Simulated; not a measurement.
# Nd2Ga2, PBE: a self-consistent calculation at fixed positions

Program: an electronic-structure code (development build), plane waves with its own PAW datasets. The cell matches entry 2300737 of the Crystallography Open Database, at 0.963 times its volume per atom.

## Input

Lengths are in Å, energies in eV and positions fractional. Keys for the starting density, mixing and convergence are left out.

```yaml
crystal:
  lattice:
    - [2.06640334, 5.88185629, 0.0]
    - [2.06640334, -5.88185629, 0.0]
    - [0.0, 0.0, -4.13300417]
  atoms:
    - { symbol: Nd, position: [0.34572, 0.65428, 0.75] }
    - { symbol: Nd, position: [0.65428, 0.34572, 0.25] }
    - { symbol: Ga, position: [0.05794, 0.94206, 0.75] }
    - { symbol: Ga, position: [0.94206, 0.05794, 0.25] }
kpoints:
  mp_grid: { grid: [5, 5, 4], shift: [0.5, 0.5, 0.0] }
magnetization:
  spin_polarized: true
scf:
  occupations: { method: fermi_dirac, width: 0.0317 }
hamiltonian:
  pseudopotentials: { kind: paw }
  xc: pbe
basis:
  ecutwfc: 420
```

## Result

- Free energy: -22229.8406 eV per cell, -5557.4601 eV per atom (its zero depends on the PAW datasets)
- Energy extrapolated to zero smearing: -22229.8278 eV per cell
- Valence electrons: 54
- k-points at the start of the run: 51 (the crystal's symmetry wasn't imposed)
- Spin: collinear
- Total spin moment of the cell: about 7.8 μB

Electrons near each atom are the smooth valence density's integral over a sphere (radii in Å: Nd 1.40, Ga 1.40). The spheres may overlap, only waves up to 11 Å⁻¹ are summed, and the values aren't ionic charges. The spin moments are the program's own, from other spheres that don't overlap.

| Atom | Electrons | Spin moment, μB |
|---|---|---|
| Nd 1 | 11.60 | 3.43 |
| Nd 2 | 11.60 | 3.43 |
| Ga 3 | 12.19 | -0.01 |
| Ga 4 | 12.19 | -0.01 |

Long-wave Fourier components of the smooth valence density, as its integral over the cell times exp(-iG·r), in electrons:

| h k l | d, Å | Re | Im |
|---|---|---|---|
| 1 -1 0 | 5.882 | 9.45 | 0.00 |
| 0 1 0 | 3.899 | 9.53 | 0.00 |
| 1 0 0 | 3.899 | 9.53 | 0.00 |
| 1 -1 1 | 3.382 | -1.04 | 0.00 |
| 1 -1 -1 | 3.382 | 1.04 | 0.00 |
| 2 -2 0 | 2.941 | -7.57 | 0.00 |
| 1 -2 0 | 2.845 | 20.0 | 0.00 |
| 2 -1 0 | 2.845 | 20.0 | 0.00 |
| 0 1 1 | 2.836 | -16.4 | 0.00 |
| 0 1 -1 | 2.836 | 16.3 | 0.00 |
| 1 0 1 | 2.836 | 16.4 | 0.00 |
| 1 0 -1 | 2.836 | -16.3 | 0.00 |
| 2 -2 1 | 2.396 | 22.0 | 0.00 |
| 2 -2 -1 | 2.396 | -22.0 | 0.00 |

This state isn't known to be the ground state. An open f shell has many self-consistent states, and a run often ends in a higher one.
